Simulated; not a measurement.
# Cu5Pt2, r2SCAN: a self-consistent calculation at fixed positions

Program: an electronic-structure code (development build), plane waves with its own PAW datasets. The cell is a crystal's, with a point defect. It was generated, and needn't be a real material.

## Input

Lengths are in Å, energies in eV and positions fractional. Keys for the starting density, mixing and convergence are left out.

```yaml
crystal:
  lattice:
    - [4.375719, 0.065291, 0.001848]
    - [-2.131315, 3.673413, -0.056362]
    - [0.003369, -0.116716, 7.778655]
  atoms:
    - { symbol: Cu, position: [0.311964, 0.697286, 0.557436], spin: 1.0 }
    - { symbol: Cu, position: [0.643666, 0.374482, 0.061776], spin: 1.0 }
    - { symbol: Cu, position: [0.687247, 0.307098, 0.400221], spin: 1.0 }
    - { symbol: Pt, position: [0.967479, 0.993938, 0.235805] }
    - { symbol: Pt, position: [0.032057, 0.042478, 0.745881] }
    - { symbol: Cu, position: [0.388225, 0.65325, 0.242272], spin: 1.0 }
    - { symbol: Cu, position: [0.68884, 0.35525, 0.741031], spin: 1.0 }
kpoints:
  mp_grid: { grid: [5, 5, 3], shift: [0.5, 0.0, 0.0] }
magnetization:
  spin_polarized: true
scf:
  occupations: { method: fermi_dirac }
hamiltonian:
  pseudopotentials: { kind: paw }
  xc: r2scan
basis:
  ecutwfc: 500
```

## Result

- Free energy: -58225.7094 eV per cell, -8317.9585 eV per atom (its zero depends on the PAW datasets)
- Energy extrapolated to zero smearing: -58225.6615 eV per cell
- Valence electrons: 131
- k-points at the start of the run: 38
- Spin: collinear, with every site's spin moment under 0.01 μB

Electrons near each atom are the smooth valence density's integral over a sphere (radii in Å: Cu 1.40, Pt 1.40). The spheres may overlap, only waves up to 11 Å⁻¹ are summed, and the values aren't ionic charges.

| Atom | Electrons |
|---|---|
| Cu 1 | 18.26 |
| Cu 2 | 18.27 |
| Cu 3 | 18.39 |
| Pt 4 | 16.97 |
| Pt 5 | 16.82 |
| Cu 6 | 18.88 |
| Cu 7 | 18.59 |

Long-wave Fourier components of the smooth valence density, as its integral over the cell times exp(-iG·r), in electrons:

| h k l | d, Å | Re | Im |
|---|---|---|---|
| 0 0 1 | 7.776 | -13.9 | -11.0 |
| 0 0 2 | 3.888 | -29.6 | -13.0 |
| 1 0 0 | 3.817 | -14.6 | 17.0 |
| 1 -1 0 | 3.718 | -9.18 | -11.0 |
| 0 1 0 | 3.704 | -15.3 | -13.4 |
| 1 0 -1 | 3.446 | 3.13 | 0.93 |
| 1 0 1 | 3.408 | 0.64 | 23.0 |
| 0 1 -1 | 3.383 | -10.7 | -15.0 |
| 1 -1 1 | 3.376 | 33.4 | -16.2 |
| 1 -1 -1 | 3.333 | 4.99 | -10.4 |
| 0 1 1 | 3.305 | 10.3 | -6.02 |
| 1 0 -2 | 2.743 | -3.03 | -5.63 |
| 0 1 -2 | 2.723 | -28.5 | -4.09 |
| 1 -1 2 | 2.709 | -17.6 | -12.9 |

This state isn't known to be the ground state.
